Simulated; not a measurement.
# DyRu3B2, a composed functional: a self-consistent calculation at fixed positions

Program: an electronic-structure code (development build), plane waves with its own PAW datasets. The cell is strained, with displaced atoms. It was generated, and needn't be a real material.

## Input

Lengths are in Å, energies in eV and positions fractional. Keys for the starting density, mixing and convergence are left out.

```yaml
crystal:
  lattice:
    - [5.478077, 0.051703, -0.036339]
    - [-2.694262, 4.723276, -0.080814]
    - [-0.019949, -0.062743, 3.142266]
  atoms:
    - { symbol: Dy, position: [0.011327, 0.012142, 0.998488] }
    - { symbol: Ru, position: [0.500731, 0.019034, 0.558191] }
    - { symbol: Ru, position: [0.524207, 0.507686, 0.486189] }
    - { symbol: Ru, position: [0.993996, 0.491634, 0.479413] }
    - { symbol: B, position: [0.329102, 0.67437, 0.022149] }
    - { symbol: B, position: [0.651787, 0.341246, 0.003963] }
kpoints:
  mp_grid: { grid: [4, 4, 6], shift: [0.5, 0.5, 0.0] }
magnetization:
  spin_polarized: false
scf:
  occupations: { method: fermi_dirac }
  lower_state_search: "off"
hamiltonian:
  pseudopotentials: { kind: paw }
  xc: { exchange: { rpw86: 0.57, slater: 0.43 }, correlation: pbe }
basis:
  ecutwfc: 420
```

## Result

- Free energy: -28312.8799 eV per cell, -4718.8133 eV per atom (its zero depends on the PAW datasets)
- Energy extrapolated to zero smearing: -28312.4779 eV per cell
- Valence electrons: 74
- k-points at the start of the run: 48
- Spin: not polarised

Electrons near each atom are the smooth valence density's integral over a sphere (radii in Å: Dy 1.40, Ru 1.40, B 1.15). The spheres may overlap, only waves up to 11 Å⁻¹ are summed, and the values aren't ionic charges.

| Atom | Electrons |
|---|---|
| Dy 1 | 17.95 |
| Ru 2 | 15.44 |
| Ru 3 | 15.50 |
| Ru 4 | 15.37 |
| B 5 | 2.89 |
| B 6 | 3.28 |

Long-wave Fourier components of the smooth valence density, as its integral over the cell times exp(-iG·r), in electrons:

| h k l | d, Å | Re | Im |
|---|---|---|---|
| 1 0 0 | 4.782 | 1.07 | 1.23 |
| 0 1 0 | 4.746 | 0.99 | -2.75 |
| 1 -1 0 | 4.706 | 1.26 | -2.79 |
| 0 0 1 | 3.140 | -13.3 | 1.30 |
| 1 1 0 | 2.762 | 4.99 | -3.14 |
| 2 -1 0 | 2.739 | 5.32 | 2.65 |
| 1 -2 0 | 2.718 | 5.28 | -0.79 |
| 0 1 -1 | 2.669 | 19.0 | -5.00 |
| 1 0 -1 | 2.663 | 18.2 | 0.73 |
| 1 -1 1 | 2.624 | 18.5 | -0.87 |
| 1 -1 -1 | 2.601 | 17.6 | 3.98 |
| 1 0 1 | 2.588 | 17.8 | -5.58 |
| 0 1 1 | 2.571 | 19.3 | 5.05 |
| 2 0 0 | 2.391 | 31.6 | -3.37 |

This state isn't known to be the ground state.
